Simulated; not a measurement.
# YSi2Rh2, r2SCAN: a self-consistent calculation at fixed positions

Program: an electronic-structure code (development build), plane waves with its own PAW datasets. The cell is strained, with displaced atoms. It was generated, and needn't be a real material.

## Input

Lengths are in Å, energies in eV and positions fractional. Keys for the starting density, mixing and convergence are left out.

```yaml
crystal:
  lattice:
    - [-0.002914, 3.980979, -0.026449]
    - [3.941877, -0.002914, 0.005714]
    - [1.96245, 2.021578, -4.844779]
  atoms:
    - { symbol: "Y", position: [0.992085, 0.027487, 0.992188] }
    - { symbol: Si, position: [0.353413, 0.335964, 0.258308] }
    - { symbol: Si, position: [0.670528, 0.679429, 0.705561] }
    - { symbol: Rh, position: [0.705268, 0.290521, 0.546537] }
    - { symbol: Rh, position: [0.248442, 0.734334, 0.50528] }
kpoints:
  mp_grid: { grid: [5, 5, 4], shift: [0.5, 0.0, 0.0] }
magnetization:
  spin_polarized: false
scf:
  occupations: { method: fermi_dirac }
  lower_state_search: "off"
hamiltonian:
  pseudopotentials: { kind: paw }
  xc: r2scan
basis:
  ecutwfc: 500
```

## Result

- Free energy: -17971.8594 eV per cell, -3594.3719 eV per atom (its zero depends on the PAW datasets)
- Energy extrapolated to zero smearing: -17971.8149 eV per cell
- Valence electrons: 53
- k-points at the start of the run: 51
- Spin: not polarised

Electrons near each atom are the smooth valence density's integral over a sphere (radii in Å: Y 1.40, Si 1.40, Rh 1.40). The spheres may overlap, only waves up to 11 Å⁻¹ are summed, and the values aren't ionic charges.

| Atom | Electrons |
|---|---|
| Y 1 | 8.94 |
| Si 2 | 3.95 |
| Si 3 | 5.04 |
| Rh 4 | 17.09 |
| Rh 5 | 17.07 |

Long-wave Fourier components of the smooth valence density, as its integral over the cell times exp(-iG·r), in electrons:

| h k l | d, Å | Re | Im |
|---|---|---|---|
| 0 0 1 | 4.834 | -20.5 | 4.86 |
| 1 0 1 | 3.698 | 3.98 | 0.53 |
| 1 0 0 | 3.664 | 1.22 | -0.01 |
| 0 1 0 | 3.654 | 0.36 | -0.70 |
| 0 1 1 | 3.647 | 10.9 | -2.79 |
| 1 -1 0 | 2.803 | -12.4 | -3.35 |
| 1 1 1 | 2.799 | -13.5 | 1.56 |
| 1 0 2 | 2.521 | 7.29 | 0.34 |
| 0 1 -1 | 2.498 | 5.89 | -1.01 |
| 0 1 2 | 2.491 | -2.06 | 2.86 |
| 1 0 -1 | 2.489 | 9.55 | 1.23 |
| 1 -1 1 | 2.437 | 20.7 | 2.15 |
| 1 1 2 | 2.430 | 20.1 | -4.33 |
| 0 0 2 | 2.417 | 18.7 | -5.21 |

This state isn't known to be the ground state.
